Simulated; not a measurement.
# Nb7, PBE: a self-consistent calculation at fixed positions

Program: an electronic-structure code (development build), plane waves with its own PAW datasets. The cell is a crystal's, with a point defect. It was generated, and needn't be a real material.

## Input

Lengths are in Å, energies in eV and positions fractional. Keys for the starting density, mixing and convergence are left out.

```yaml
crystal:
  lattice:
    - [-1.584426, 1.61296, 4.837081]
    - [3.207721, -3.197065, 3.228059]
    - [1.635246, 4.841411, 1.628457]
  atoms:
    - { symbol: Nb, position: [0.001244, 0.99491, 0.003847] }
    - { symbol: Nb, position: [0.48458, 0.989883, 0.50817] }
    - { symbol: Nb, position: [0.010832, 0.472022, 0.993279] }
    - { symbol: Nb, position: [0.487901, 0.521455, 0.518135] }
    - { symbol: Nb, position: [0.499, 0.247639, 0.9995] }
    - { symbol: Nb, position: [0.98152, 0.262269, 0.513877] }
    - { symbol: Nb, position: [0.498309, 0.752339, 0.989724] }
kpoints:
  mp_grid: { grid: [4, 4, 4], shift: [0.0, 0.0, 0.5] }
magnetization:
  spin_polarized: false
scf:
  occupations: { method: fermi_dirac }
  lower_state_search: "off"
hamiltonian:
  pseudopotentials: { kind: paw }
  xc: pbe
basis:
  ecutwfc: 420
```

## Result

- Free energy: -31862.8248 eV per cell, -4551.8321 eV per atom (its zero depends on the PAW datasets)
- Energy extrapolated to zero smearing: -31862.6792 eV per cell
- Valence electrons: 91
- k-points at the start of the run: 32
- Spin: not polarised

Electrons near each atom are the smooth valence density's integral over a sphere (radii in Å: Nb 1.40). The spheres may overlap, only waves up to 11 Å⁻¹ are summed, and the values aren't ionic charges.

| Atom | Electrons |
|---|---|
| Nb 1 | 11.62 |
| Nb 2 | 11.60 |
| Nb 3 | 11.63 |
| Nb 4 | 11.64 |
| Nb 5 | 11.68 |
| Nb 6 | 11.52 |
| Nb 7 | 11.53 |

Long-wave Fourier components of the smooth valence density, as its integral over the cell times exp(-iG·r), in electrons:

| h k l | d, Å | Re | Im |
|---|---|---|---|
| 0 1 0 | 5.242 | -0.26 | -9.75 |
| 0 0 1 | 4.571 | 9.73 | 3.30 |
| 1 0 1 | 4.568 | 9.64 | -1.61 |
| 1 0 0 | 4.539 | -9.62 | -1.45 |
| 1 1 0 | 4.074 | 0.28 | -11.7 |
| 0 1 -1 | 4.068 | 0.86 | 6.95 |
| 1 1 1 | 3.461 | 0.83 | 8.86 |
| 1 -1 1 | 3.427 | 0.24 | -7.54 |
| 0 1 1 | 3.042 | 0.87 | 3.40 |
| 1 -1 0 | 3.021 | -1.49 | 9.16 |
| 1 1 -1 | 2.745 | -1.45 | 6.80 |
| 1 0 2 | 2.644 | -5.60 | -0.50 |
| 1 2 0 | 2.628 | 5.64 | 2.11 |
| 1 0 -1 | 2.628 | 5.58 | 0.54 |

This state isn't known to be the ground state.
